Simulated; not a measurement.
# Ag2Ga2S4, B3LYP5: a self-consistent calculation at fixed positions

Program: an electronic-structure code (development build), plane waves with its own PAW datasets. The cell matches entry 1509348 of the Crystallography Open Database, at 1.021 times its volume per atom.

## Input

Lengths are in Å, energies in eV and positions fractional. Keys for the starting density, mixing and convergence are left out.

```yaml
crystal:
  lattice:
    - [0.0, 5.782128, 0.0]
    - [5.782128, 0.0, 0.0]
    - [2.891064, 2.891064, -5.164951]
  atoms:
    - { symbol: Ag, position: [0.0, 0.0, 0.0] }
    - { symbol: Ag, position: [0.75, 0.25, 0.5] }
    - { symbol: Ga, position: [0.5, 0.5, 0.0] }
    - { symbol: Ga, position: [0.25, 0.75, 0.5] }
    - { symbol: S, position: [0.375, 0.405, 0.75] }
    - { symbol: S, position: [0.595, 0.125, 0.25] }
    - { symbol: S, position: [0.875, 0.845, 0.75] }
    - { symbol: S, position: [0.155, 0.625, 0.25] }
kpoints:
  mp_grid: { grid: [2, 2, 2], shift: [0, 0, 0] }
magnetization:
  spin_polarized: false
scf:
  occupations: { method: fermi_dirac }
hamiltonian:
  pseudopotentials: { kind: paw }
  xc: b3lyp5
basis:
  ecutwfc: 420
```

## Result

The hybrid ran on the mesh above. Its free energy and density were then corrected to a 4×4×4 mesh, by adding the change that a BLYP run showed between the two meshes.

- Free energy: -26399.7647 eV per cell, -3299.9706 eV per atom (its zero depends on the PAW datasets)
- Valence electrons: 88
- k-points at the start of the run: 4
- Spin: not polarised

Electrons near each atom are the smooth valence density's integral over a sphere (radii in Å: Ag 1.40, Ga 1.40, S 1.32). The spheres may overlap, only waves up to 11 Å⁻¹ are summed, and the values aren't ionic charges.

| Atom | Electrons |
|---|---|
| Ag 1 | 18.11 |
| Ag 2 | 18.11 |
| Ga 3 | 12.20 |
| Ga 4 | 12.20 |
| S 5 | 5.44 |
| S 6 | 5.44 |
| S 7 | 5.44 |
| S 8 | 5.44 |

Long-wave Fourier components of the smooth valence density, as its integral over the cell times exp(-iG·r), in electrons:

| h k l | d, Å | Re | Im |
|---|---|---|---|
| 0 1 0 | 5.045 | 4.00 | -4.00 |
| 0 1 1 | 5.045 | 4.00 | 4.00 |
| 1 0 0 | 5.045 | 4.00 | 4.00 |
| 1 0 1 | 5.045 | 4.00 | -4.00 |
| 1 1 0 | 3.206 | 45.1 | 11.6 |
| 1 1 2 | 3.206 | 45.1 | -11.6 |
| 1 -1 1 | 3.206 | 45.1 | 11.6 |
| 1 -1 -1 | 3.206 | 45.1 | -11.6 |
| 0 1 2 | 2.958 | 4.36 | -4.36 |
| 0 1 -1 | 2.958 | 4.36 | 4.36 |
| 1 0 2 | 2.958 | 4.36 | 4.36 |
| 1 0 -1 | 2.958 | 4.36 | -4.36 |
| 0 2 1 | 2.891 | 32.9 | 0.00 |
| 2 0 1 | 2.891 | 32.9 | 0.00 |

This state isn't known to be the ground state.
